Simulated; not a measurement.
# Se, PBE: a self-consistent calculation at fixed positions

Program: an electronic-structure code (development build), plane waves with its own PAW datasets. The system is an isolated atom, molecule or cluster in a periodic box.

## Input

Lengths are in Å, energies in eV and positions fractional. Keys for the starting density, mixing and convergence are left out.

```yaml
crystal:
  lattice:
    - [5.392382, 0.0, 0.0]
    - [0.0, 9.67166, 0.0]
    - [0.0, 0.0, 7.078198]
  atoms:
    - { symbol: Se, position: [0.185499, 0.968263, 0.411666] }
kpoints:
  mp_grid: { grid: [1, 1, 1], shift: [0.0, 0.0, 0.0] }
magnetization:
  spin_polarized: false
scf:
  occupations: { method: fermi_dirac }
  lower_state_search: "off"
hamiltonian:
  pseudopotentials: { kind: paw }
  xc: pbe
basis:
  ecutwfc: 420
```

## Result

- Free energy: -5465.8524 eV per cell, -5465.8524 eV per atom (its zero depends on the PAW datasets)
- Energy extrapolated to zero smearing: -5465.6627 eV per cell
- Valence electrons: 16
- k-points at the start of the run: 1
- Spin: not polarised

Electrons near each atom are the smooth valence density's integral over a sphere (radii in Å: Se 1.40). The spheres may overlap, only waves up to 11 Å⁻¹ are summed, and the values aren't ionic charges.

| Atom | Electrons |
|---|---|
| Se 1 | 14.47 |

Long-wave Fourier components of the smooth valence density, as its integral over the cell times exp(-iG·r), in electrons:

| h k l | d, Å | Re | Im |
|---|---|---|---|
| 0 1 0 | 9.672 | 15.0 | 3.02 |
| 0 0 1 | 7.078 | -12.5 | -7.74 |
| 0 1 1 | 5.712 | -10.2 | -9.63 |
| 0 1 -1 | 5.712 | -13.2 | 4.90 |
| 1 0 0 | 5.392 | 5.49 | -12.8 |
| 0 2 0 | 4.836 | 12.4 | 5.21 |
| 1 1 0 | 4.710 | 7.60 | -11.0 |
| 1 -1 0 | 4.710 | 2.73 | -13.1 |
| 1 0 1 | 4.289 | -10.6 | 7.41 |
| 1 0 -1 | 4.289 | 1.93 | 12.8 |
| 0 2 1 | 3.993 | -7.23 | -10.2 |
| 0 2 -1 | 3.993 | -12.3 | 1.94 |
| 1 1 1 | 3.921 | -11.4 | 4.98 |
| 1 1 -1 | 3.921 | -0.62 | 12.4 |

This state isn't known to be the ground state.
